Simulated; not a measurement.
# I2Cl4Bi2, r2SCAN: a self-consistent calculation at fixed positions

Program: an electronic-structure code (development build), plane waves with its own PAW datasets. The cell is a known structure type with other elements put in, at an estimated volume. It was generated, and needn't be a real material.

## Input

Lengths are in Å, energies in eV and positions fractional. Keys for the starting density, mixing and convergence are left out.

```yaml
crystal:
  lattice:
    - [4.421874, 0.0, 0.0]
    - [2.210937, -9.705455, 0.0]
    - [0.0, 0.0, -5.747748]
  atoms:
    - { symbol: I, position: [0.583, 0.834, 0.75] }
    - { symbol: I, position: [0.417, 0.166, 0.25] }
    - { symbol: Cl, position: [0.2199, 0.5602, 0.75] }
    - { symbol: Cl, position: [0.7801, 0.4398, 0.25] }
    - { symbol: Bi, position: [0.8001, 0.3998, 0.75] }
    - { symbol: Bi, position: [0.1999, 0.6002, 0.25] }
    - { symbol: Cl, position: [0.9295, 0.141, 0.75] }
    - { symbol: Cl, position: [0.0705, 0.859, 0.25] }
kpoints:
  mp_grid: { grid: [4, 2, 3], shift: [0.5, 0.0, 0.5] }
magnetization:
  spin_polarized: false
scf:
  occupations: { method: fermi_dirac }
  lower_state_search: "off"
hamiltonian:
  pseudopotentials: { kind: paw }
  xc: r2scan
basis:
  ecutwfc: 500
```

## Result

- Free energy: -44213.8417 eV per cell, -5526.7302 eV per atom (its zero depends on the PAW datasets)
- Energy extrapolated to zero smearing: -44213.7342 eV per cell
- Valence electrons: 92
- k-points at the start of the run: 8
- Spin: not polarised

Electrons near each atom are the smooth valence density's integral over a sphere (radii in Å: I 1.40, Cl 1.28, Bi 1.40). The spheres may overlap, only waves up to 11 Å⁻¹ are summed, and the values aren't ionic charges.

| Atom | Electrons |
|---|---|
| I 1 | 14.99 |
| I 2 | 14.99 |
| Cl 3 | 6.24 |
| Cl 4 | 6.24 |
| Bi 5 | 12.62 |
| Bi 6 | 12.62 |
| Cl 7 | 6.13 |
| Cl 8 | 6.13 |

Long-wave Fourier components of the smooth valence density, as its integral over the cell times exp(-iG·r), in electrons:

| h k l | d, Å | Re | Im |
|---|---|---|---|
| 0 1 0 | 9.706 | -9.69 | 0.00 |
| 0 1 1 | 4.946 | -6.17 | 0.00 |
| 0 1 -1 | 4.946 | 6.17 | 0.00 |
| 0 2 0 | 4.853 | -1.22 | 0.00 |
| 1 0 0 | 4.311 | -5.07 | 0.00 |
| 1 1 0 | 4.311 | -5.07 | 0.00 |
| 0 2 1 | 3.708 | -23.6 | 0.00 |
| 0 2 -1 | 3.708 | 23.6 | 0.00 |
| 1 2 0 | 3.651 | -17.8 | 0.00 |
| 1 -1 0 | 3.651 | -17.8 | 0.00 |
| 1 0 1 | 3.449 | -23.7 | 0.00 |
| 1 0 -1 | 3.449 | 23.7 | 0.00 |
| 1 1 1 | 3.449 | 23.7 | 0.00 |
| 1 1 -1 | 3.449 | -23.7 | 0.00 |

This state isn't known to be the ground state.
